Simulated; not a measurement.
# Pu2O4, r2SCAN: a self-consistent calculation at fixed positions

Program: an electronic-structure code (development build), plane waves with its own PAW datasets. The cell is a known structure type with other elements put in, at an estimated volume. It was generated, and needn't be a real material.

## Input

Lengths are in Å, energies in eV and positions fractional. Keys for the starting density, mixing and convergence are left out.

```yaml
crystal:
  lattice:
    - [2.71111086, 2.71111086, 0.0]
    - [-2.71111086, 2.71111086, 0.0]
    - [0.0, 0.0, 5.42222172]
  atoms:
    - { symbol: Pu, position: [0.0, 0.0, 0.0], spin: 4.0 }
    - { symbol: Pu, position: [0.5, 0.5, 0.5], spin: 4.0 }
    - { symbol: O, position: [0.5, 0.0, 0.25] }
    - { symbol: O, position: [0.0, 0.5, 0.75] }
    - { symbol: O, position: [0.5, 0.0, 0.75] }
    - { symbol: O, position: [0.0, 0.5, 0.25] }
kpoints:
  mp_grid: { grid: [5, 5, 4], shift: [0.5, 0.5, 0.5] }
magnetization:
  spin_polarized: true
scf:
  occupations: { method: fermi_dirac }
hamiltonian:
  pseudopotentials: { kind: paw }
  xc: r2scan
basis:
  ecutwfc: 500
```

## Result

- Free energy: -32442.3486 eV per cell, -5407.0581 eV per atom (its zero depends on the PAW datasets)
- Energy extrapolated to zero smearing: -32442.3434 eV per cell
- Valence electrons: 56
- k-points at the start of the run: 50 (the crystal's symmetry wasn't imposed)
- Spin: collinear
- Total spin moment of the cell: about 8.0 μB

Electrons near each atom are the smooth valence density's integral over a sphere (radii in Å: Pu 1.40, O 0.95). The spheres may overlap, only waves up to 11 Å⁻¹ are summed, and the values aren't ionic charges. The spin moments are the program's own, from other spheres that don't overlap.

| Atom | Electrons | Spin moment, μB |
|---|---|---|
| Pu 1 | 13.19 | 3.68 |
| Pu 2 | 13.19 | 3.68 |
| O 3 | 5.75 | -0.04 |
| O 4 | 5.75 | -0.04 |
| O 5 | 5.75 | -0.04 |
| O 6 | 5.75 | -0.04 |

Long-wave Fourier components of the smooth valence density, as the integral over the cell of the density times exp(-iG·r), in electrons:

| h k l | d, Å | Re | Im |
|---|---|---|---|
| 0 1 1 | 3.131 | 15.6 | 0.00 |
| 0 1 -1 | 3.131 | 15.6 | 0.00 |
| 1 0 1 | 3.131 | 15.6 | 0.00 |
| 1 0 -1 | 3.131 | 15.6 | 0.00 |
| 0 0 2 | 2.711 | -4.25 | 0.00 |
| 1 1 0 | 2.711 | -4.25 | 0.00 |
| 1 -1 0 | 2.711 | -4.25 | 0.00 |
| 1 1 -1 | 2.425 | -0.02 | 0.00 |
| 1 -1 -1 | 2.425 | 0.02 | 0.00 |
| 0 2 0 | 1.917 | 17.6 | 0.00 |
| 1 1 2 | 1.917 | 17.6 | 0.00 |
| 1 1 -2 | 1.917 | 17.6 | 0.00 |
| 1 -1 2 | 1.917 | 17.6 | 0.00 |
| 1 -1 -2 | 1.917 | 17.6 | 0.00 |

This state isn't known to be the ground state. An open f shell has many self-consistent states, and a run often ends in a higher one.
